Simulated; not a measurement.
# Pb4Br8, a composed functional: a self-consistent calculation at fixed positions

Program: an electronic-structure code (development build), plane waves with its own PAW datasets. The cell is a crystal's, with a point defect. It was generated, and needn't be a real material.

## Input

Lengths are in Å, energies in eV and positions fractional. Keys for the starting density, mixing and convergence are left out.

```yaml
crystal:
  lattice:
    - [9.221001, -0.011335, 0.012712]
    - [-0.009661, 7.837586, -0.009879]
    - [0.006401, -0.005837, 4.63817]
  atoms:
    - { symbol: Pb, position: [0.085831, 0.273377, 0.326472] }
    - { symbol: Pb, position: [0.900108, 0.740803, 0.765356] }
    - { symbol: Br, position: [0.580303, 0.247504, 0.757966] }
    - { symbol: Pb, position: [0.394841, 0.785712, 0.257887] }
    - { symbol: Br, position: [0.030938, 0.868824, 0.23789] }
    - { symbol: Br, position: [0.930837, 0.169552, 0.749757] }
    - { symbol: Br, position: [0.573643, 0.660434, 0.744364] }
    - { symbol: Br, position: [0.432197, 0.384587, 0.27911] }
    - { symbol: Pb, position: [0.82786, 0.509818, 0.226082] }
    - { symbol: Br, position: [0.184948, 0.530601, 0.795975] }
    - { symbol: Br, position: [0.37757, 0.988901, 0.707934] }
    - { symbol: Br, position: [0.63399, 0.9835, 0.309116] }
kpoints:
  mp_grid: { grid: [2, 3, 4], shift: [0.5, 0.5, 0.5] }
magnetization:
  spin_polarized: false
scf:
  occupations: { method: fermi_dirac }
  lower_state_search: "off"
hamiltonian:
  pseudopotentials: { kind: paw }
  xc: { exchange: slater, correlation: pbe }
basis:
  ecutwfc: 420
```

## Result

- Free energy: -67258.2359 eV per cell, -5604.8530 eV per atom (its zero depends on the PAW datasets)
- Energy extrapolated to zero smearing: -67258.0862 eV per cell
- Valence electrons: 112
- k-points at the start of the run: 12
- Spin: not polarised

Electrons near each atom are the smooth valence density's integral over a sphere (radii in Å: Pb 1.40, Br 1.40). The spheres may overlap, only waves up to 11 Å⁻¹ are summed, and the values aren't ionic charges.

| Atom | Electrons |
|---|---|
| Pb 1 | 11.92 |
| Pb 2 | 11.96 |
| Br 3 | 5.86 |
| Pb 4 | 11.94 |
| Br 5 | 6.03 |
| Br 6 | 6.05 |
| Br 7 | 5.99 |
| Br 8 | 5.89 |
| Pb 9 | 11.89 |
| Br 10 | 5.93 |
| Br 11 | 6.07 |
| Br 12 | 5.98 |

Long-wave Fourier components of the smooth valence density, as the integral over the cell of the density times exp(-iG·r), in electrons:

| h k l | d, Å | Re | Im |
|---|---|---|---|
| 1 0 0 | 9.221 | 5.87 | 3.61 |
| 0 1 0 | 7.838 | -6.63 | 9.38 |
| 1 -1 0 | 5.979 | -3.14 | 0.62 |
| 1 1 0 | 5.965 | -10.4 | -10.7 |
| 0 0 1 | 4.638 | -4.77 | -9.61 |
| 2 0 0 | 4.611 | 17.2 | 13.3 |
| 1 0 1 | 4.148 | -4.88 | 3.98 |
| 1 0 -1 | 4.139 | 7.50 | 2.32 |
| 0 1 -1 | 3.996 | 0.03 | 1.10 |
| 0 1 1 | 3.987 | -7.74 | 9.38 |
| 2 -1 0 | 3.978 | 28.2 | -0.60 |
| 2 1 0 | 3.970 | -12.5 | -3.82 |
| 0 2 0 | 3.919 | -13.2 | 5.25 |
| 1 -1 1 | 3.671 | 6.72 | -0.39 |

This state isn't known to be the ground state.
